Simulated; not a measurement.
# Y2O2S, r2SCAN: a self-consistent calculation at fixed positions

Program: an electronic-structure code (development build), plane waves with its own PAW datasets. The cell is a known structure type with other elements put in, then strained and with its atoms displaced. It was generated, and needn't be a real material.

## Input

Lengths are in Å, energies in eV and positions fractional. Keys for the starting density, mixing and convergence are left out.

```yaml
crystal:
  lattice:
    - [3.764554, 0.00091, -0.012069]
    - [-1.881489, 3.209296, 0.008466]
    - [-0.020878, 0.004857, 6.514733]
  atoms:
    - { symbol: "Y", position: [0.300636, 0.692483, 0.279222] }
    - { symbol: "Y", position: [0.671864, 0.358394, 0.713911] }
    - { symbol: O, position: [0.319756, 0.62757, 0.649175] }
    - { symbol: O, position: [0.651189, 0.297235, 0.370546] }
    - { symbol: S, position: [0.015777, 0.022309, 0.997647] }
kpoints:
  mp_grid: { grid: [6, 6, 3], shift: [0.5, 0.5, 0.0] }
magnetization:
  spin_polarized: false
scf:
  occupations: { method: cold, width: 0.1534 }
  lower_state_search: "off"
hamiltonian:
  pseudopotentials: { kind: paw }
  xc: r2scan
basis:
  ecutwfc: 500
```

## Result

- Free energy: -9774.1566 eV per cell, -1954.8313 eV per atom (its zero depends on the PAW datasets)
- Energy extrapolated to zero smearing: -9774.1566 eV per cell
- Valence electrons: 40
- k-points at the start of the run: 54
- Spin: not polarised

Electrons near each atom are the smooth valence density's integral over a sphere (radii in Å: Y 1.40, O 0.95, S 1.32). The spheres may overlap, only waves up to 11 Å⁻¹ are summed, and the values aren't ionic charges.

| Atom | Electrons |
|---|---|
| Y 1 | 9.08 |
| Y 2 | 9.14 |
| O 3 | 5.81 |
| O 4 | 5.82 |
| S 5 | 5.54 |

Long-wave Fourier components of the smooth valence density, as the integral over the cell of the density times exp(-iG·r), in electrons:

| h k l | d, Å | Re | Im |
|---|---|---|---|
| 0 0 1 | 6.515 | -5.80 | 0.47 |
| 0 0 2 | 3.257 | -9.14 | -0.18 |
| 1 0 0 | 3.248 | -6.35 | -1.15 |
| 1 -1 0 | 3.247 | -8.33 | -0.86 |
| 0 1 0 | 3.210 | -7.38 | -0.71 |
| 1 -1 -1 | 2.913 | 4.94 | -2.20 |
| 1 0 -1 | 2.912 | 9.58 | -0.09 |
| 1 0 1 | 2.901 | 3.23 | -0.87 |
| 1 -1 1 | 2.898 | 8.30 | 3.19 |
| 0 1 1 | 2.881 | 9.07 | -2.15 |
| 0 1 -1 | 2.877 | 3.62 | 3.62 |
| 1 -1 -2 | 2.307 | 2.10 | 1.46 |
| 1 0 -2 | 2.305 | 8.08 | 1.30 |
| 1 0 2 | 2.295 | 1.15 | 0.74 |

This state isn't known to be the ground state.
